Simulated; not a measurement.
# Sr2Si2N2, r2SCAN: a self-consistent calculation at fixed positions

Program: an electronic-structure code (development build), plane waves with its own PAW datasets. The system is an isolated atom, molecule or cluster in a periodic box.

## Input

Lengths are in Å, energies in eV and positions fractional. Keys for the starting density, mixing and convergence are left out.

```yaml
crystal:
  lattice:
    - [16.30985, 0.0, 0.0]
    - [0.0, 16.30985, 0.0]
    - [0.0, 0.0, 16.30985]
  atoms:
    - { symbol: Sr, position: [0.464181771, 0.347180567, 0.471476069] }
    - { symbol: Sr, position: [0.395981455, 0.508226821, 0.628356122] }
    - { symbol: Si, position: [0.535457086, 0.605339571, 0.505522178] }
    - { symbol: "N", position: [0.5, 0.5, 0.5] }
    - { symbol: Si, position: [0.597330197, 0.476702005, 0.547628784] }
    - { symbol: "N", position: [0.632787283, 0.582041576, 0.553150962] }
kpoints:
  mp_grid: { grid: [1, 1, 1], shift: [0.0, 0.0, 0.0] }
magnetization:
  spin_polarized: false
scf:
  occupations: { method: fermi_dirac, width: 0.0185 }
  lower_state_search: "off"
hamiltonian:
  pseudopotentials: { kind: paw }
  xc: r2scan
basis:
  ecutwfc: 500
```

## Result

- Free energy: -9153.9311 eV per cell, -1525.6552 eV per atom (its zero depends on the PAW datasets)
- Energy extrapolated to zero smearing: -9153.9311 eV per cell
- Valence electrons: 38
- k-points at the start of the run: 1
- Spin: not polarised

Electrons near each atom are the smooth valence density's integral over a sphere (radii in Å: Sr 1.40, Si 1.40, N 1.02). The spheres may overlap, only waves up to 11 Å⁻¹ are summed, and the values aren't ionic charges.

| Atom | Electrons |
|---|---|
| Sr 1 | 7.94 |
| Sr 2 | 7.91 |
| Si 3 | 3.91 |
| N 4 | 5.02 |
| Si 5 | 3.95 |
| N 6 | 4.85 |

Long-wave Fourier components of the smooth valence density, as its integral over the cell times exp(-iG·r), in electrons:

| h k l | d, Å | Re | Im |
|---|---|---|---|
| 0 0 1 | 16.310 | -33.4 | 8.20 |
| 0 1 0 | 16.310 | -31.2 | -2.81 |
| 1 0 0 | 16.310 | -32.0 | -0.84 |
| 0 1 1 | 11.533 | 24.9 | -5.42 |
| 0 1 -1 | 11.533 | 29.3 | 11.0 |
| 1 0 1 | 11.533 | 30.0 | -6.42 |
| 1 0 -1 | 11.533 | 26.8 | 5.24 |
| 1 1 0 | 11.533 | 22.4 | 3.91 |
| 1 -1 0 | 11.533 | 29.6 | -2.74 |
| 1 1 1 | 9.416 | -19.4 | 3.34 |
| 1 1 -1 | 9.416 | -19.4 | -8.31 |
| 1 -1 1 | 9.416 | -29.9 | 10.2 |
| 1 -1 -1 | 9.416 | -22.6 | -2.13 |
| 0 0 2 | 8.155 | 22.8 | -11.0 |

This state isn't known to be the ground state.
